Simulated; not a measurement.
# BiTiF3, HSE06: a self-consistent calculation at fixed positions

Program: an electronic-structure code (development build), plane waves with its own PAW datasets. The cell is a known structure type with other elements put in, at an estimated volume. It was generated, and needn't be a real material.

## Input

Lengths are in Å, energies in eV and positions fractional. Keys for the starting density, mixing and convergence are left out.

```yaml
crystal:
  lattice:
    - [4.133956, 0.0, 0.0]
    - [0.0, 4.133956, 0.0]
    - [0.0, 0.0, 4.39975]
  atoms:
    - { symbol: Bi, position: [0.0, 0.0, 0.0] }
    - { symbol: Ti, position: [0.5, 0.5, 0.5382] }
    - { symbol: F, position: [0.5, 0.5, 0.113] }
    - { symbol: F, position: [0.5, 0.0, 0.615] }
    - { symbol: F, position: [0.0, 0.5, 0.615] }
kpoints:
  mp_grid: { grid: [3, 3, 3], shift: [0, 0, 0] }
magnetization:
  spin_polarized: false
scf:
  occupations: { method: gaussian, width: 0.2167 }
hamiltonian:
  pseudopotentials: { kind: paw }
  xc: hse06
basis:
  ecutwfc: 420
```

## Result

The hybrid ran on the mesh above. Its free energy and density were then corrected to a 4×4×4 mesh, by adding the change that a PBE run showed between the two meshes.

- Free energy: -17323.5324 eV per cell, -3464.7065 eV per atom (its zero depends on the PAW datasets)
- Valence electrons: 48
- k-points at the start of the run: 6
- Spin: not polarised

Electrons near each atom are the smooth valence density's integral over a sphere (radii in Å: Bi 1.40, Ti 1.40, F 0.96). The spheres may overlap, only waves up to 11 Å⁻¹ are summed, and the values aren't ionic charges.

| Atom | Electrons |
|---|---|
| Bi 1 | 12.66 |
| Ti 2 | 11.06 |
| F 3 | 6.76 |
| F 4 | 6.76 |
| F 5 | 6.76 |

Long-wave Fourier components of the smooth valence density, as its integral over the cell times exp(-iG·r), in electrons:

| h k l | d, Å | Re | Im |
|---|---|---|---|
| 0 0 1 | 4.400 | -2.79 | 6.25 |
| 0 1 0 | 4.134 | -4.50 | 0.00 |
| 1 0 0 | 4.134 | -4.50 | 0.00 |
| 0 1 1 | 3.013 | 10.8 | 1.90 |
| 0 1 -1 | 3.013 | 10.8 | -1.90 |
| 1 0 1 | 3.013 | 10.8 | 1.90 |
| 1 0 -1 | 3.013 | 10.8 | -1.90 |
| 1 1 0 | 2.923 | 9.19 | 0.00 |
| 1 -1 0 | 2.923 | 9.19 | 0.00 |
| 1 1 1 | 2.435 | 11.0 | -8.07 |
| 1 1 -1 | 2.435 | 11.0 | 8.07 |
| 1 -1 1 | 2.435 | 11.0 | -8.07 |
| 1 -1 -1 | 2.435 | 11.0 | 8.07 |
| 0 0 2 | 2.200 | 12.1 | -15.8 |

A later search on this cell and these settings reached a state 17 meV per atom lower, so the state above isn't the ground state.
